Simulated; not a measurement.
# Nd4Se3O4, PBE: a self-consistent calculation at fixed positions

Program: an electronic-structure code (development build), plane waves with its own PAW datasets. The cell matches entry 4305046 of the Crystallography Open Database, at 0.996 times its volume per atom.

## Input

Lengths are in Å, energies in eV and positions fractional. Keys for the starting density, mixing and convergence are left out.

```yaml
crystal:
  lattice:
    - [-8.446309, 0.0, 0.0]
    - [0.0, -3.983352, 0.0]
    - [0.0, 1.991676, 6.404295]
  atoms:
    - { symbol: Nd, position: [0.0, 0.0, 0.0] }
    - { symbol: Nd, position: [0.5, 0.01861, 0.03722] }
    - { symbol: Nd, position: [0.76372, 0.6842, 0.3684] }
    - { symbol: Nd, position: [0.23628, 0.6842, 0.3684] }
    - { symbol: Se, position: [0.645, 0.35658, 0.71316] }
    - { symbol: Se, position: [0.355, 0.35658, 0.71316] }
    - { symbol: Se, position: [0.0, 0.31145, 0.6229] }
    - { symbol: O, position: [0.7588, 0.0876, 0.1752] }
    - { symbol: O, position: [0.2412, 0.0876, 0.1752] }
    - { symbol: O, position: [0.0, 0.5856, 0.1712] }
    - { symbol: O, position: [0.5, 0.6174, 0.2348] }
kpoints:
  mp_grid: { grid: [2, 5, 3], shift: [0.0, 0.0, 0.5] }
magnetization:
  spin_polarized: false
scf:
  occupations: { method: fermi_dirac }
  lower_state_search: "off"
hamiltonian:
  pseudopotentials: { kind: paw }
  xc: pbe
basis:
  ecutwfc: 420
```

## Result

- Free energy: -48014.5312 eV per cell, -4364.9574 eV per atom (its zero depends on the PAW datasets)
- Energy extrapolated to zero smearing: -48013.3645 eV per cell
- Valence electrons: 128
- k-points at the start of the run: 16
- Spin: not polarised

Electrons near each atom are the smooth valence density's integral over a sphere (radii in Å: Nd 1.40, Se 1.40, O 0.95). The spheres may overlap, only waves up to 11 Å⁻¹ are summed, and the values aren't ionic charges.

| Atom | Electrons |
|---|---|
| Nd 1 | 11.62 |
| Nd 2 | 11.60 |
| Nd 3 | 11.57 |
| Nd 4 | 11.57 |
| Se 5 | 15.04 |
| Se 6 | 15.04 |
| Se 7 | 15.04 |
| O 8 | 5.68 |
| O 9 | 5.68 |
| O 10 | 5.70 |
| O 11 | 5.66 |

Long-wave Fourier components of the smooth valence density, as its integral over the cell times exp(-iG·r), in electrons:

| h k l | d, Å | Re | Im |
|---|---|---|---|
| 1 0 0 | 8.446 | -0.60 | 0.00 |
| 0 0 1 | 6.404 | -1.64 | -1.90 |
| 1 0 1 | 5.103 | -4.64 | -5.64 |
| 1 0 -1 | 5.103 | -4.64 | 5.64 |
| 2 0 0 | 4.223 | 6.92 | 0.00 |
| 0 1 0 | 3.804 | -9.56 | -15.9 |
| 0 1 -1 | 3.804 | -9.56 | 15.9 |
| 2 0 1 | 3.526 | 17.1 | 11.6 |
| 2 0 -1 | 3.526 | 17.1 | -11.6 |
| 1 1 0 | 3.468 | 3.92 | 1.37 |
| 1 1 -1 | 3.468 | 3.92 | -1.37 |
| 1 -1 0 | 3.468 | 3.92 | -1.37 |
| 1 -1 1 | 3.468 | 3.92 | 1.37 |
| 0 0 2 | 3.202 | -20.4 | -23.0 |

This state isn't known to be the ground state.
